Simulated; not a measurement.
# Ba2O6NaOs, PBE: a self-consistent calculation at fixed positions

Program: an electronic-structure code (development build), plane waves with its own PAW datasets. The cell is disordered. It was generated, and needn't be a real material.

## Input

Lengths are in Å, energies in eV and positions fractional. Keys for the starting density, mixing and convergence are left out.

```yaml
crystal:
  lattice:
    - [5.115627, -0.336575, -0.613394]
    - [0.370002, 5.371372, 0.09874]
    - [-1.076052, -0.96266, 5.658045]
  atoms:
    - { symbol: Ba, position: [0.505491, 0.369744, 0.29069] }
    - { symbol: Ba, position: [0.71603, 0.678346, 0.881462] }
    - { symbol: O, position: [0.868384, 0.24515, 0.719445] }
    - { symbol: O, position: [0.18806, 0.603722, 0.666295] }
    - { symbol: O, position: [0.97807, 0.372105, 0.206193] }
    - { symbol: O, position: [0.23516, 0.750449, 0.148635] }
    - { symbol: O, position: [0.146397, 0.251306, 0.605382] }
    - { symbol: O, position: [0.608328, 0.14099, 0.811357] }
    - { symbol: Na, position: [0.841674, 0.893266, 0.435973] }
    - { symbol: Os, position: [0.214147, 0.98036, 0.872936] }
kpoints:
  mp_grid: { grid: [4, 4, 3], shift: [0.0, 0.0, 0.5] }
magnetization:
  spin_polarized: false
scf:
  occupations: { method: fermi_dirac }
  lower_state_search: "off"
hamiltonian:
  pseudopotentials: { kind: paw }
  xc: pbe
basis:
  ecutwfc: 420
```

## Result

- Free energy: -28162.7624 eV per cell, -2816.2762 eV per atom (its zero depends on the PAW datasets)
- Energy extrapolated to zero smearing: -28162.6148 eV per cell
- Valence electrons: 81
- k-points at the start of the run: 26
- Spin: not polarised

Electrons near each atom are the smooth valence density's integral over a sphere (radii in Å: Ba 1.40, O 0.95, Na 1.40, Os 1.40). The spheres may overlap, only waves up to 11 Å⁻¹ are summed, and the values aren't ionic charges.

| Atom | Electrons |
|---|---|
| Ba 1 | 7.45 |
| Ba 2 | 7.50 |
| O 3 | 5.49 |
| O 4 | 5.44 |
| O 5 | 5.42 |
| O 6 | 5.50 |
| O 7 | 5.39 |
| O 8 | 5.47 |
| Na 9 | 8.40 |
| Os 10 | 14.56 |

Long-wave Fourier components of the smooth valence density, as the integral over the cell of the density times exp(-iG·r), in electrons:

| h k l | d, Å | Re | Im |
|---|---|---|---|
| 0 0 1 | 5.516 | 4.12 | 13.2 |
| 0 1 0 | 5.310 | 6.90 | -2.68 |
| 1 0 0 | 4.941 | 10.1 | -6.15 |
| 1 0 -1 | 4.364 | -8.83 | -9.19 |
| 0 1 -1 | 4.189 | 1.09 | -5.79 |
| 1 -1 0 | 3.706 | -2.32 | -2.75 |
| 0 1 1 | 3.543 | 7.35 | 14.2 |
| 1 1 0 | 3.534 | 5.64 | -2.33 |
| 1 1 -1 | 3.530 | -3.97 | -13.0 |
| 1 0 1 | 3.242 | -1.95 | -4.79 |
| 1 -1 -1 | 3.232 | -10.8 | -9.38 |
| 1 -1 1 | 2.940 | -6.80 | -14.4 |
| 1 0 -2 | 2.776 | 10.4 | 8.63 |
| 0 0 2 | 2.758 | -10.6 | 4.74 |

This state isn't known to be the ground state.
